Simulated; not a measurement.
# Ni2S2Tl, r2SCAN: a self-consistent calculation at fixed positions

Program: an electronic-structure code (development build), plane waves with its own PAW datasets. The cell is a known structure type with other elements put in, then strained and with its atoms displaced. It was generated, and needn't be a real material.

## Input

Lengths are in Å, energies in eV and positions fractional. Keys for the starting density, mixing and convergence are left out.

```yaml
crystal:
  lattice:
    - [-0.002324, 3.732153, 0.003955]
    - [3.730954, -0.002324, 0.001648]
    - [1.861456, 1.858055, -6.48467]
  atoms:
    - { symbol: Ni, position: [0.729606, 0.296514, 0.478845] }
    - { symbol: Ni, position: [0.292922, 0.740213, 0.517228] }
    - { symbol: S, position: [0.361084, 0.35714, 0.296611] }
    - { symbol: S, position: [0.699983, 0.630983, 0.763821] }
    - { symbol: Tl, position: [0.021471, 0.008165, 0.011887] }
kpoints:
  mp_grid: { grid: [5, 5, 3], shift: [0.0, 0.0, 0.0] }
magnetization:
  spin_polarized: false
scf:
  occupations: { method: fermi_dirac }
  lower_state_search: "off"
hamiltonian:
  pseudopotentials: { kind: paw }
  xc: r2scan
basis:
  ecutwfc: 500
```

## Result

- Free energy: -24961.6667 eV per cell, -4992.3333 eV per atom (its zero depends on the PAW datasets)
- Energy extrapolated to zero smearing: -24961.5677 eV per cell
- Valence electrons: 61
- k-points at the start of the run: 38
- Spin: not polarised

Electrons near each atom are the smooth valence density's integral over a sphere (radii in Å: Ni 1.38, S 1.32, Tl 1.40). The spheres may overlap, only waves up to 11 Å⁻¹ are summed, and the values aren't ionic charges.

| Atom | Electrons |
|---|---|
| Ni 1 | 17.80 |
| Ni 2 | 17.66 |
| S 3 | 5.52 |
| S 4 | 5.26 |
| Tl 5 | 11.22 |

Long-wave Fourier components of the smooth valence density, as its integral over the cell times exp(-iG·r), in electrons:

| h k l | d, Å | Re | Im |
|---|---|---|---|
| 0 0 1 | 6.487 | -23.3 | -1.02 |
| 1 0 0 | 3.589 | -0.93 | -0.03 |
| 0 1 0 | 3.587 | -1.36 | 0.04 |
| 0 1 1 | 3.585 | 5.18 | -0.52 |
| 1 0 1 | 3.585 | 12.1 | -0.22 |
| 0 0 2 | 3.244 | 29.4 | 1.76 |
| 1 0 -1 | 2.829 | 12.8 | -0.57 |
| 0 1 -1 | 2.826 | 17.9 | 0.01 |
| 0 1 2 | 2.824 | 11.5 | -2.69 |
| 1 0 2 | 2.823 | -2.60 | -2.99 |
| 1 -1 0 | 2.640 | -13.8 | -2.49 |
| 1 1 1 | 2.637 | -15.4 | 1.46 |
| 1 -1 -1 | 2.446 | 27.9 | 0.78 |
| 1 -1 1 | 2.445 | 26.9 | 0.25 |

This state isn't known to be the ground state.
